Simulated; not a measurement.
# K6Sn2, a composed functional: a self-consistent calculation at fixed positions

Program: an electronic-structure code (development build), plane waves with its own PAW datasets. The cell is a known structure type with other elements put in, then strained and with its atoms displaced. It was generated, and needn't be a real material.

## Input

Lengths are in Å, energies in eV and positions fractional. Keys for the starting density, mixing and convergence are left out.

```yaml
crystal:
  lattice:
    - [3.597202, 6.211192, 0.00799]
    - [-3.589723, 6.206874, 0.013547]
    - [-0.00444, 0.009935, 5.743497]
  atoms:
    - { symbol: K, position: [0.841289, 0.847245, 0.240903] }
    - { symbol: K, position: [0.142102, 0.704127, 0.760275] }
    - { symbol: K, position: [0.29766, 0.838708, 0.25612] }
    - { symbol: K, position: [0.148434, 0.155458, 0.746788] }
    - { symbol: K, position: [0.859168, 0.296469, 0.242952] }
    - { symbol: K, position: [0.698172, 0.145001, 0.741892] }
    - { symbol: Sn, position: [0.340136, 0.32396, 0.259856] }
    - { symbol: Sn, position: [0.675227, 0.657443, 0.751007] }
kpoints:
  mp_grid: { grid: [2, 2, 2], shift: [0, 0, 0] }
magnetization:
  spin_polarized: false
scf:
  occupations: { method: fermi_dirac }
hamiltonian:
  pseudopotentials: { kind: paw }
  xc:
    exchange: pbe
    correlation: pbe
    exx: { coeff: 0.324, omega: 0.295 }
basis:
  ecutwfc: 420
```

## Result

The hybrid ran on the mesh above. Its free energy and density were then corrected to a 3×3×3 mesh, by adding the change that a PBE run showed between the two meshes.

- Free energy: -21289.0648 eV per cell, -2661.1331 eV per atom (its zero depends on the PAW datasets)
- Valence electrons: 82
- k-points at the start of the run: 8
- Spin: not polarised

Electrons near each atom are the smooth valence density's integral over a sphere (radii in Å: K 1.40, Sn 1.40). The spheres may overlap, only waves up to 11 Å⁻¹ are summed, and the values aren't ionic charges.

| Atom | Electrons |
|---|---|
| K 1 | 7.90 |
| K 2 | 7.90 |
| K 3 | 7.90 |
| K 4 | 7.90 |
| K 5 | 7.90 |
| K 6 | 7.90 |
| Sn 7 | 12.20 |
| Sn 8 | 12.20 |

Long-wave Fourier components of the smooth valence density, as its integral over the cell times exp(-iG·r), in electrons:

| h k l | d, Å | Re | Im |
|---|---|---|---|
| 1 0 0 | 6.223 | 1.01 | 0.78 |
| 0 1 0 | 6.217 | 0.30 | -0.36 |
| 1 1 0 | 6.209 | -0.43 | 0.27 |
| 0 0 1 | 5.744 | -0.26 | 0.02 |
| 0 1 1 | 4.225 | -9.54 | 0.62 |
| 1 1 1 | 4.223 | 9.62 | -0.28 |
| 1 0 1 | 4.222 | -8.92 | 1.84 |
| 1 0 -1 | 4.220 | 11.0 | -0.16 |
| 0 1 -1 | 4.212 | 9.25 | 1.80 |
| 1 1 -1 | 4.209 | -9.10 | 0.00 |
| 1 -1 0 | 3.594 | 8.24 | -1.09 |
| 2 1 0 | 3.589 | 7.92 | -2.28 |
| 1 2 0 | 3.585 | 7.68 | 2.48 |
| 2 0 0 | 3.112 | -22.6 | 0.38 |

This state isn't known to be the ground state.
